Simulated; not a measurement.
# Nb2P2S2, PBE +U with spin-orbit coupling: a self-consistent calculation at fixed positions

Program: an electronic-structure code (development build), plane waves with its own PAW datasets. The cell is a known structure type with other elements put in, at an estimated volume. It was generated, and needn't be a real material.

## Input

Lengths are in Å, energies in eV and positions fractional. Keys for the starting density, mixing and convergence are left out.

```yaml
crystal:
  lattice:
    - [0.0, 0.0, 4.653333]
    - [3.341597, 0.0, 0.0]
    - [1.670798, 5.95059, -2.326666]
  atoms:
    - { symbol: Nb, position: [0.6188, 0.8812, 0.2376] }
    - { symbol: Nb, position: [0.3812, 0.1188, 0.7624] }
    - { symbol: P, position: [0.221, 0.5, 0.0] }
    - { symbol: P, position: [0.779, 0.5, 0.0] }
    - { symbol: S, position: [0.211, 0.789, 0.422] }
    - { symbol: S, position: [0.789, 0.211, 0.578] }
kpoints:
  mp_grid: { grid: [4, 6, 3], shift: [0.5, 0.5, 0.5] }
magnetization:
  noncollinear: true
  spin_orbit: true
scf:
  occupations: { method: fermi_dirac }
hamiltonian:
  pseudopotentials: { kind: paw_fr }
  xc: pbe
  hubbard:
    projectors: all-electron-ortho-atomic
    sites: [{ species: Nb, l: d, u_eff: 3.87 }]
basis:
  ecutwfc: 420
```

## Result

- Free energy: -12417.5548 eV per cell, -2069.5925 eV per atom (its zero depends on the PAW datasets)
- Energy extrapolated to zero smearing: -12417.5193 eV per cell
- Valence electrons: 48
- k-points at the start of the run: 36
- Spin: spinor wavefunctions, with every site's spin moment under 0.01 μB

Electrons near each atom are the smooth valence density's integral over a sphere (radii in Å: Nb 1.40, P 1.39, S 1.32). The spheres may overlap, only waves up to 11 Å⁻¹ are summed, and the values aren't ionic charges.

| Atom | Electrons |
|---|---|
| Nb 1 | 11.52 |
| Nb 2 | 11.52 |
| P 3 | 5.17 |
| P 4 | 5.17 |
| S 5 | 5.48 |
| S 6 | 5.48 |

Eigenvalues of the Hubbard occupation matrices (spin and orbital together):

- Nb 1 4d: 0.35 0.35 0.36 0.36 0.40 0.40 0.42 0.42 0.57 0.57
- Nb 2 4d: 0.35 0.35 0.36 0.36 0.40 0.40 0.42 0.42 0.57 0.57

Long-wave Fourier components of the smooth valence density, as its integral over the cell times exp(-iG·r), in electrons:

| h k l | d, Å | Re | Im |
|---|---|---|---|
| 0 0 1 | 5.951 | 0.80 | 0.00 |
| 1 0 0 | 4.334 | -10.6 | 0.00 |
| 1 0 -1 | 4.334 | -10.6 | 0.00 |
| 0 1 0 | 3.217 | 8.00 | 0.00 |
| 0 1 1 | 3.217 | 8.00 | 0.00 |
| 1 0 1 | 3.019 | 5.31 | 0.00 |
| 1 0 -2 | 3.019 | 5.31 | 0.00 |
| 0 0 2 | 2.975 | -6.68 | 0.00 |
| 1 1 0 | 2.714 | -8.18 | 0.00 |
| 1 -1 -1 | 2.714 | -8.18 | 0.00 |
| 0 1 2 | 2.556 | -11.6 | 0.00 |
| 0 1 -1 | 2.556 | -11.6 | 0.00 |
| 1 1 -1 | 2.470 | -4.28 | 0.00 |
| 1 1 1 | 2.470 | -4.28 | 0.00 |

This state isn't known to be the ground state.
